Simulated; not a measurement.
# SnO2C2PH7, a composed functional: a self-consistent calculation at fixed positions

Program: an electronic-structure code (development build), plane waves with its own PAW datasets. The system is an isolated atom, molecule or cluster in a periodic box.

## Input

Lengths are in Å, energies in eV and positions fractional. Keys for the starting density, mixing and convergence are left out.

```yaml
crystal:
  lattice:
    - [12.336403, 0.0, 0.0]
    - [0.0, 13.252133, 0.0]
    - [0.0, 0.0, 13.385804]
  atoms:
    - { symbol: Sn, position: [0.510492059, 0.417667462, 0.434324127] }
    - { symbol: O, position: [0.484439292, 0.50685825, 0.326420469] }
    - { symbol: C, position: [0.442559052, 0.594227697, 0.37335363] }
    - { symbol: O, position: [0.493620057, 0.670287009, 0.382645696] }
    - { symbol: C, position: [0.550018322, 0.484014396, 0.579913807] }
    - { symbol: P, position: [0.573427903, 0.401320932, 0.673579531] }
    - { symbol: H, position: [0.623570319, 0.330536963, 0.411751839] }
    - { symbol: H, position: [0.403795233, 0.329712991, 0.45141635] }
    - { symbol: H, position: [0.354187559, 0.593514498, 0.402192832] }
    - { symbol: H, position: [0.618863257, 0.543700763, 0.567629369] }
    - { symbol: H, position: [0.478061758, 0.535507074, 0.581623365] }
    - { symbol: H, position: [0.645812441, 0.345900465, 0.622604255] }
    - { symbol: H, position: [0.481262268, 0.33436206, 0.664517765] }
kpoints:
  mp_grid: { grid: [1, 1, 1], shift: [0.0, 0.0, 0.0] }
magnetization:
  spin_polarized: false
scf:
  occupations: { method: fixed }
  lower_state_search: "off"
hamiltonian:
  pseudopotentials: { kind: paw }
  xc: { exchange: r2scan, correlation: pbesol }
basis:
  ecutwfc: 500
```

## Result

- Free energy: -8563.7320 eV per cell, -658.7486 eV per atom (its zero depends on the PAW datasets)
- Valence electrons: 46
- k-points at the start of the run: 1
- Spin: not polarised

Electrons near each atom are the smooth valence density's integral over a sphere (radii in Å: Sn 1.40, O 0.95, C 1.06, P 1.39, H 0.66). The spheres may overlap, only waves up to 11 Å⁻¹ are summed, and the values aren't ionic charges.

| Atom | Electrons |
|---|---|
| Sn 1 | 12.63 |
| O 2 | 5.91 |
| C 3 | 5.29 |
| O 4 | 6.01 |
| C 5 | 4.39 |
| P 6 | 5.46 |
| H 7 | 0.62 |
| H 8 | 0.64 |
| H 9 | 0.81 |
| H 10 | 0.78 |
| H 11 | 0.84 |
| H 12 | 0.82 |
| H 13 | 0.74 |

Long-wave Fourier components of the smooth valence density, as its integral over the cell times exp(-iG·r), in electrons:

| h k l | d, Å | Re | Im |
|---|---|---|---|
| 0 0 1 | 13.386 | -33.2 | -10.4 |
| 0 1 0 | 13.252 | -36.0 | -4.52 |
| 1 0 0 | 12.336 | -42.0 | 2.69 |
| 0 1 1 | 9.418 | 31.6 | 11.6 |
| 0 1 -1 | 9.418 | 20.1 | -4.19 |
| 1 0 1 | 9.072 | 25.9 | 8.66 |
| 1 0 -1 | 9.072 | 34.7 | -12.3 |
| 1 1 0 | 9.030 | 36.5 | 1.41 |
| 1 -1 0 | 9.030 | 29.5 | -5.74 |
| 1 1 1 | 7.486 | -27.5 | -9.42 |
| 1 1 -1 | 7.486 | -24.4 | 6.34 |
| 1 -1 1 | 7.486 | -12.8 | -3.53 |
| 1 -1 -1 | 7.486 | -30.3 | 12.8 |
| 0 0 2 | 6.693 | 7.12 | 15.5 |

This state isn't known to be the ground state.
